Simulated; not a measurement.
# Cl4Be2, r2SCAN: a self-consistent calculation at fixed positions

Program: an electronic-structure code (development build), plane waves with its own PAW datasets. The cell is a slab in vacuum. It was generated, and needn't be a real material.

## Input

Lengths are in Å, energies in eV and positions fractional. Keys for the starting density, mixing and convergence are left out.

```yaml
crystal:
  lattice:
    - [5.176201, 0.0, 0.0]
    - [-2.623846, 8.912715, 0.0]
    - [0.0, 0.0, 19.6233885]
  atoms:
    - { symbol: Cl, position: [0.984827, 0.122639, 0.45482582] }
    - { symbol: Cl, position: [0.665495, 0.331454, 0.56684341] }
    - { symbol: Cl, position: [0.209066, 0.51982, 0.50458272] }
    - { symbol: Cl, position: [0.388245, 0.936069, 0.51200624] }
    - { symbol: Be, position: [0.252363, 0.951012, 0.43315659] }
    - { symbol: Be, position: [0.746929, 0.936091, 0.44486787] }
kpoints:
  mp_grid: { grid: [4, 2, 1], shift: [0.0, 0.0, 0.0] }
magnetization:
  spin_polarized: false
scf:
  occupations: { method: fermi_dirac, width: 0.0131 }
  lower_state_search: "off"
hamiltonian:
  pseudopotentials: { kind: paw }
  xc: r2scan
efield:
  axis: 3
  dipole_correction: true
basis:
  ecutwfc: 500
```

## Result

- Free energy: -4518.8249 eV per cell, -753.1375 eV per atom (its zero depends on the PAW datasets)
- Energy extrapolated to zero smearing: -4518.8182 eV per cell
- Valence electrons: 32
- k-points at the start of the run: 6
- Spin: not polarised

Electrons near each atom are the smooth valence density's integral over a sphere (radii in Å: Cl 1.28, Be 1.31). The spheres may overlap, only waves up to 11 Å⁻¹ are summed, and the values aren't ionic charges.

| Atom | Electrons |
|---|---|
| Cl 1 | 6.25 |
| Cl 2 | 5.93 |
| Cl 3 | 5.95 |
| Cl 4 | 6.33 |
| Be 5 | 2.14 |
| Be 6 | 1.91 |

Long-wave Fourier components of the smooth valence density, as its integral over the cell times exp(-iG·r), in electrons:

| h k l | d, Å | Re | Im |
|---|---|---|---|
| 0 0 1 | 19.623 | -30.2 | 0.30 |
| 0 0 2 | 9.812 | 25.4 | -0.55 |
| 0 1 0 | 8.913 | 3.53 | -5.84 |
| 0 1 1 | 8.115 | -2.03 | 1.81 |
| 0 1 -1 | 8.115 | -4.60 | 8.56 |
| 0 1 2 | 6.597 | 0.74 | 2.46 |
| 0 1 -2 | 6.597 | 4.80 | -9.25 |
| 0 0 3 | 6.541 | -18.8 | 0.65 |
| 0 1 3 | 5.273 | -0.08 | -5.95 |
| 0 1 -3 | 5.273 | -4.02 | 7.89 |
| 1 -1 0 | 4.976 | -6.44 | 2.88 |
| 1 0 0 | 4.965 | -0.07 | -3.57 |
| 0 0 4 | 4.906 | 12.3 | -0.53 |
| 1 -1 1 | 4.824 | 9.19 | -5.61 |

This state isn't known to be the ground state.
